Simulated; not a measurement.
# Tm2B6, r2SCAN: a self-consistent calculation at fixed positions

Program: an electronic-structure code (development build), plane waves with its own PAW datasets. The cell is a known structure type with other elements put in, at an estimated volume. It was generated, and needn't be a real material.

## Input

Lengths are in Å, energies in eV and positions fractional. Keys for the starting density, mixing and convergence are left out.

```yaml
crystal:
  lattice:
    - [3.48345167, 3.48345167, 0.0]
    - [3.48345167, -3.48345167, 0.0]
    - [0.0, 0.0, 3.48345167]
  atoms:
    - { symbol: Tm, position: [0.0, 0.0, 0.0], spin: 2.0 }
    - { symbol: Tm, position: [0.5, 0.5, 0.0], spin: -2.0 }
    - { symbol: B, position: [0.25, 0.75, 0.5] }
    - { symbol: B, position: [0.75, 0.25, 0.5] }
    - { symbol: B, position: [0.25, 0.25, 0.5] }
    - { symbol: B, position: [0.75, 0.75, 0.5] }
    - { symbol: B, position: [0.0, 0.5, 0.0] }
    - { symbol: B, position: [0.5, 0.0, 0.0] }
kpoints:
  mp_grid: { grid: [4, 4, 5], shift: [0.5, 0.5, 0.5] }
magnetization:
  spin_polarized: true
scf:
  occupations: { method: fermi_dirac }
hamiltonian:
  pseudopotentials: { kind: paw }
  xc: r2scan
basis:
  ecutwfc: 500
```

## Result

- Free energy: -26778.2500 eV per cell, -3347.2813 eV per atom (its zero depends on the PAW datasets)
- Energy extrapolated to zero smearing: -26778.1954 eV per cell
- Valence electrons: 64
- k-points at the start of the run: 40 (the crystal's symmetry wasn't imposed)
- Spin: collinear
- Total spin moment of the cell: about 0.0 μB

Electrons near each atom are the smooth valence density's integral over a sphere (radii in Å: Tm 1.40, B 1.15). The spheres may overlap, only waves up to 11 Å⁻¹ are summed, and the values aren't ionic charges. The spin moments are the program's own, from other spheres that don't overlap.

| Atom | Electrons | Spin moment, μB |
|---|---|---|
| Tm 1 | 21.49 | 1.85 |
| Tm 2 | 21.49 | -1.85 |
| B 3 | 2.50 | 0.00 |
| B 4 | 2.50 | 0.00 |
| B 5 | 2.50 | 0.00 |
| B 6 | 2.50 | 0.00 |
| B 7 | 2.50 | 0.00 |
| B 8 | 2.50 | 0.00 |

Long-wave Fourier components of the smooth valence density, as its integral over the cell times exp(-iG·r), in electrons:

| h k l | d, Å | Re | Im |
|---|---|---|---|
| 0 0 1 | 3.483 | 31.0 | 0.00 |
| 1 1 0 | 3.483 | 31.0 | 0.00 |
| 1 -1 0 | 3.483 | 31.0 | 0.00 |
| 0 2 0 | 2.463 | 25.5 | 0.00 |
| 1 1 1 | 2.463 | 25.5 | 0.00 |
| 1 1 -1 | 2.463 | 25.5 | 0.00 |
| 1 -1 1 | 2.463 | 25.5 | 0.00 |
| 1 -1 -1 | 2.463 | 25.5 | 0.00 |
| 2 0 0 | 2.463 | 25.5 | 0.00 |
| 0 2 1 | 2.011 | 25.3 | 0.00 |
| 0 2 -1 | 2.011 | 25.3 | 0.00 |
| 2 0 1 | 2.011 | 25.3 | 0.00 |
| 2 0 -1 | 2.011 | 25.3 | 0.00 |
| 0 0 2 | 1.742 | 20.5 | 0.00 |

This state isn't known to be the ground state. An open f shell has many self-consistent states, and a run often ends in a higher one.
